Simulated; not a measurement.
# OCH3, r2SCAN: a self-consistent calculation at fixed positions

Program: an electronic-structure code (development build), plane waves with its own PAW datasets. The system is an isolated atom, molecule or cluster in a periodic box.

## Input

Lengths are in Å, energies in eV and positions fractional. Keys for the starting density, mixing and convergence are left out.

```yaml
crystal:
  lattice:
    - [9.653544, 0.0, 0.0]
    - [0.0, 8.94925, 0.0]
    - [0.0, 0.0, 9.828839]
  atoms:
    - { symbol: O, position: [0.534349471, 0.495399724, 0.40869498] }
    - { symbol: C, position: [0.504042299, 0.478097675, 0.552766677], spin: 1.0 }
    - { symbol: H, position: [0.589701809, 0.584206968, 0.403397427] }
    - { symbol: H, position: [0.485364857, 0.58642547, 0.596602573] }
    - { symbol: H, position: [0.410298191, 0.41357453, 0.562473597] }
kpoints:
  mp_grid: { grid: [1, 1, 1], shift: [0.0, 0.0, 0.0] }
magnetization:
  spin_polarized: true
scf:
  occupations: { method: fermi_dirac }
hamiltonian:
  pseudopotentials: { kind: paw }
  xc: r2scan
basis:
  ecutwfc: 500
```

## Result

- Free energy: -865.6796 eV per cell, -173.1359 eV per atom (its zero depends on the PAW datasets)
- Energy extrapolated to zero smearing: -865.6796 eV per cell
- Valence electrons: 13
- k-points at the start of the run: 1
- Spin: collinear
- Total spin moment of the cell: about 1.0 μB

Electrons near each atom are the smooth valence density's integral over a sphere (radii in Å: O 0.95, C 1.06, H 0.66). The spheres may overlap, only waves up to 11 Å⁻¹ are summed, and the values aren't ionic charges. The spin moments are the program's own, from other spheres that don't overlap.

| Atom | Electrons | Spin moment, μB |
|---|---|---|
| O 1 | 5.92 | 0.07 |
| C 2 | 4.32 | 0.16 |
| H 3 | 1.08 | 0.00 |
| H 4 | 0.90 | 0.01 |
| H 5 | 0.90 | 0.00 |

Long-wave Fourier components of the smooth valence density, as its integral over the cell times exp(-iG·r), in electrons:

| h k l | d, Å | Re | Im |
|---|---|---|---|
| 0 0 1 | 9.829 | -10.9 | -1.60 |
| 1 0 0 | 9.653 | -12.0 | 1.24 |
| 0 1 0 | 8.949 | -12.0 | -0.39 |
| 1 0 1 | 6.887 | 11.1 | 0.53 |
| 1 0 -1 | 6.887 | 9.04 | -2.47 |
| 0 1 1 | 6.617 | 10.2 | 2.05 |
| 0 1 -1 | 6.617 | 9.86 | -1.26 |
| 1 1 0 | 6.563 | 10.9 | -0.88 |
| 1 -1 0 | 6.563 | 11.4 | -1.55 |
| 1 1 1 | 5.458 | -10.2 | -0.94 |
| 1 1 -1 | 5.458 | -8.01 | 2.16 |
| 1 -1 1 | 5.458 | -10.4 | -0.25 |
| 1 -1 -1 | 5.458 | -8.71 | 2.84 |
| 0 0 2 | 4.914 | 5.79 | 2.26 |

This state isn't known to be the ground state.
